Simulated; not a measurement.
# O6HfNa2H6, a composed functional: a self-consistent calculation at fixed positions

Program: an electronic-structure code (development build), plane waves with its own PAW datasets. The cell is a known structure type with other elements put in, at an estimated volume, with no exact symmetry. It was generated, and needn't be a real material.

## Input

Lengths are in Å, energies in eV and positions fractional. Keys for the starting density, mixing and convergence are left out.

```yaml
crystal:
  lattice:
    - [2.96431251, 1.70320848, 4.22938813]
    - [-3.16958221, 1.42764362, 4.4602828]
    - [-0.34128138, -3.50295305, 4.48097221]
  atoms:
    - { symbol: O, position: [0.594339, 0.863044, 0.284709] }
    - { symbol: O, position: [0.286671, 0.594462, 0.870302] }
    - { symbol: O, position: [0.87062, 0.283175, 0.58552] }
    - { symbol: O, position: [0.426972, 0.137414, 0.699203] }
    - { symbol: O, position: [0.712116, 0.407022, 0.134336] }
    - { symbol: O, position: [0.146064, 0.704871, 0.41575] }
    - { symbol: Hf, position: [0.494495, 0.511723, 0.487397] }
    - { symbol: Na, position: [0.831554, 0.837024, 0.814236] }
    - { symbol: Na, position: [0.170571, 0.179312, 0.157711] }
    - { symbol: H, position: [0.64198, 0.942701, 0.364616] }
    - { symbol: H, position: [0.375426, 0.646891, 0.948935] }
    - { symbol: H, position: [0.936378, 0.373532, 0.638403] }
    - { symbol: H, position: [0.358368, 0.058104, 0.640639] }
    - { symbol: H, position: [0.640017, 0.360887, 0.065193] }
    - { symbol: H, position: [0.055217, 0.618239, 0.375994] }
kpoints:
  mp_grid: { grid: [4, 4, 4], shift: [0.0, 0.0, 0.0] }
magnetization:
  spin_polarized: false
scf:
  occupations: { method: fermi_dirac }
  lower_state_search: "off"
hamiltonian:
  pseudopotentials: { kind: paw }
  xc:
    exchange: { pbe: { weight: 1.0, kappa: 0.947, mu: 0.1261 } }
    correlation: pbe
basis:
  ecutwfc: 420
```

## Result

- Free energy: -21998.8094 eV per cell, -1466.5873 eV per atom (its zero depends on the PAW datasets)
- Energy extrapolated to zero smearing: -21998.8094 eV per cell
- Valence electrons: 86
- k-points at the start of the run: 36
- Spin: not polarised

Electrons near each atom are the smooth valence density's integral over a sphere (radii in Å: O 0.95, Hf 1.40, Na 1.40, H 0.66). The spheres may overlap, only waves up to 11 Å⁻¹ are summed, and the values aren't ionic charges.

| Atom | Electrons |
|---|---|
| O 1 | 5.99 |
| O 2 | 5.85 |
| O 3 | 5.93 |
| O 4 | 6.00 |
| O 5 | 6.01 |
| O 6 | 5.99 |
| Hf 7 | 24.99 |
| Na 8 | 8.47 |
| Na 9 | 8.43 |
| H 10 | 1.15 |
| H 11 | 1.07 |
| H 12 | 1.18 |
| H 13 | 1.22 |
| H 14 | 1.53 |
| H 15 | 1.07 |

Long-wave Fourier components of the smooth valence density, as its integral over the cell times exp(-iG·r), in electrons:

| h k l | d, Å | Re | Im |
|---|---|---|---|
| 1 0 0 | 4.866 | -19.5 | -0.44 |
| 0 0 1 | 4.792 | -19.6 | -1.24 |
| 0 1 0 | 4.755 | -19.3 | 1.06 |
| 0 1 1 | 4.396 | 15.4 | 0.69 |
| 1 1 1 | 4.376 | -33.9 | -1.37 |
| 1 0 1 | 3.922 | 15.1 | 2.03 |
| 1 1 0 | 3.908 | 15.6 | 0.11 |
| 1 0 -1 | 3.064 | 17.5 | -1.86 |
| 1 -1 0 | 3.050 | 16.3 | 3.29 |
| 0 1 -1 | 2.842 | 16.6 | -4.14 |
| 1 1 2 | 2.817 | 9.19 | 1.84 |
| 1 2 1 | 2.796 | 7.55 | 0.03 |
| 1 -1 -1 | 2.714 | -5.03 | -0.50 |
| 2 1 1 | 2.700 | 7.96 | 1.96 |

This state isn't known to be the ground state.
